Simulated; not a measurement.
# NaScTe2, PBE: a self-consistent calculation at fixed positions

Program: an electronic-structure code (development build), plane waves with its own PAW datasets. The cell is strained, with displaced atoms. It was generated, and needn't be a real material.

## Input

Lengths are in Å, energies in eV and positions fractional. Keys for the starting density, mixing and convergence are left out.

```yaml
crystal:
  lattice:
    - [4.135902, -0.00839, -0.03175]
    - [-2.075217, 3.590303, -0.024353]
    - [-2.126865, 1.116915, 7.429376]
  atoms:
    - { symbol: Na, position: [0.981514, 0.950563, 0.044627] }
    - { symbol: Sc, position: [0.558245, 0.526083, 0.484468] }
    - { symbol: Te, position: [0.219059, 0.748636, 0.738504] }
    - { symbol: Te, position: [0.760965, 0.246339, 0.252526] }
kpoints:
  mp_grid: { grid: [5, 5, 3], shift: [0.0, 0.0, 0.0] }
magnetization:
  spin_polarized: false
scf:
  occupations: { method: fermi_dirac, width: 0.0202 }
  lower_state_search: "off"
hamiltonian:
  pseudopotentials: { kind: paw }
  xc: pbe
basis:
  ecutwfc: 420
```

## Result

- Free energy: -17586.3509 eV per cell, -4396.5877 eV per atom (its zero depends on the PAW datasets)
- Energy extrapolated to zero smearing: -17586.3509 eV per cell
- Valence electrons: 52
- k-points at the start of the run: 38
- Spin: not polarised

Electrons near each atom are the smooth valence density's integral over a sphere (radii in Å: Na 1.40, Sc 1.40, Te 1.40). The spheres may overlap, only waves up to 11 Å⁻¹ are summed, and the values aren't ionic charges.

| Atom | Electrons |
|---|---|
| Na 1 | 8.37 |
| Sc 2 | 9.41 |
| Te 3 | 14.18 |
| Te 4 | 14.30 |

Long-wave Fourier components of the smooth valence density, as its integral over the cell times exp(-iG·r), in electrons:

| h k l | d, Å | Re | Im |
|---|---|---|---|
| 0 0 1 | 7.425 | -2.95 | -3.26 |
| 0 0 2 | 3.712 | -8.91 | -3.68 |
| 0 1 0 | 3.552 | -0.14 | 3.31 |
| 1 -1 -1 | 3.545 | -1.80 | 2.66 |
| 1 0 0 | 3.517 | 3.23 | 3.57 |
| 1 0 -1 | 3.429 | -8.32 | -1.15 |
| 1 -1 0 | 3.414 | -7.12 | -3.75 |
| 0 1 1 | 3.391 | -7.00 | -1.18 |
| 0 1 -1 | 3.046 | 30.7 | 1.85 |
| 1 -1 -2 | 3.020 | 30.9 | -0.23 |
| 1 0 1 | 2.976 | 30.8 | -1.05 |
| 1 0 -2 | 2.822 | -0.75 | 7.27 |
| 1 -1 1 | 2.792 | 3.10 | -2.04 |
| 0 1 2 | 2.763 | 1.83 | -1.63 |

This state isn't known to be the ground state.
